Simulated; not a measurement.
# Tb2As4Cu2, RPBE: a self-consistent calculation at fixed positions

Program: an electronic-structure code (development build), plane waves with its own PAW datasets. The cell is strained, with displaced atoms. It was generated, and needn't be a real material.

## Input

Lengths are in Å, energies in eV and positions fractional. Keys for the starting density, mixing and convergence are left out.

```yaml
crystal:
  lattice:
    - [3.86649, -0.097235, -0.05634]
    - [-0.097235, 3.936627, -0.077973]
    - [-0.142996, -0.1979, 10.115245]
  atoms:
    - { symbol: Tb, position: [0.251964, 0.255067, 0.228437] }
    - { symbol: Tb, position: [0.736353, 0.740067, 0.771808] }
    - { symbol: As, position: [0.688899, 0.253952, 0.998568] }
    - { symbol: As, position: [0.240588, 0.734912, 0.986913] }
    - { symbol: As, position: [0.738091, 0.759652, 0.332136] }
    - { symbol: As, position: [0.207347, 0.267536, 0.654996] }
    - { symbol: Cu, position: [0.779625, 0.246726, 0.502477] }
    - { symbol: Cu, position: [0.26349, 0.764893, 0.509173] }
kpoints:
  mp_grid: { grid: [5, 5, 2], shift: [0.5, 0.0, 0.0] }
magnetization:
  spin_polarized: false
scf:
  occupations: { method: fermi_dirac }
  lower_state_search: "off"
hamiltonian:
  pseudopotentials: { kind: paw }
  xc: rpbe
basis:
  ecutwfc: 420
```

## Result

- Free energy: -52613.7538 eV per cell, -6576.7192 eV per atom (its zero depends on the PAW datasets)
- Energy extrapolated to zero smearing: -52612.9664 eV per cell
- Valence electrons: 136
- k-points at the start of the run: 26
- Spin: not polarised

Electrons near each atom are the smooth valence density's integral over a sphere (radii in Å: Tb 1.40, As 1.40, Cu 1.40). The spheres may overlap, only waves up to 11 Å⁻¹ are summed, and the values aren't ionic charges.

| Atom | Electrons |
|---|---|
| Tb 1 | 16.88 |
| Tb 2 | 16.93 |
| As 3 | 14.07 |
| As 4 | 14.09 |
| As 5 | 14.20 |
| As 6 | 14.35 |
| Cu 7 | 18.68 |
| Cu 8 | 18.59 |

Long-wave Fourier components of the smooth valence density, as its integral over the cell times exp(-iG·r), in electrons:

| h k l | d, Å | Re | Im |
|---|---|---|---|
| 0 0 1 | 10.106 | -18.5 | 2.04 |
| 0 0 2 | 5.053 | 18.3 | -1.05 |
| 0 1 0 | 3.930 | -1.47 | -0.06 |
| 1 0 0 | 3.862 | -1.19 | -0.69 |
| 0 1 -1 | 3.714 | 5.80 | 2.85 |
| 1 0 -1 | 3.644 | -0.66 | -2.23 |
| 0 1 1 | 3.614 | -11.5 | -1.26 |
| 1 0 1 | 3.571 | -12.3 | 2.25 |
| 0 0 3 | 3.369 | 2.11 | 8.92 |
| 0 1 -2 | 3.165 | 27.1 | -3.00 |
| 1 0 -2 | 3.114 | 23.0 | 1.07 |
| 0 1 2 | 3.043 | -23.0 | -0.64 |
| 1 0 2 | 3.025 | -24.9 | -5.50 |
| 1 -1 0 | 2.827 | -5.81 | 4.65 |

This state isn't known to be the ground state.
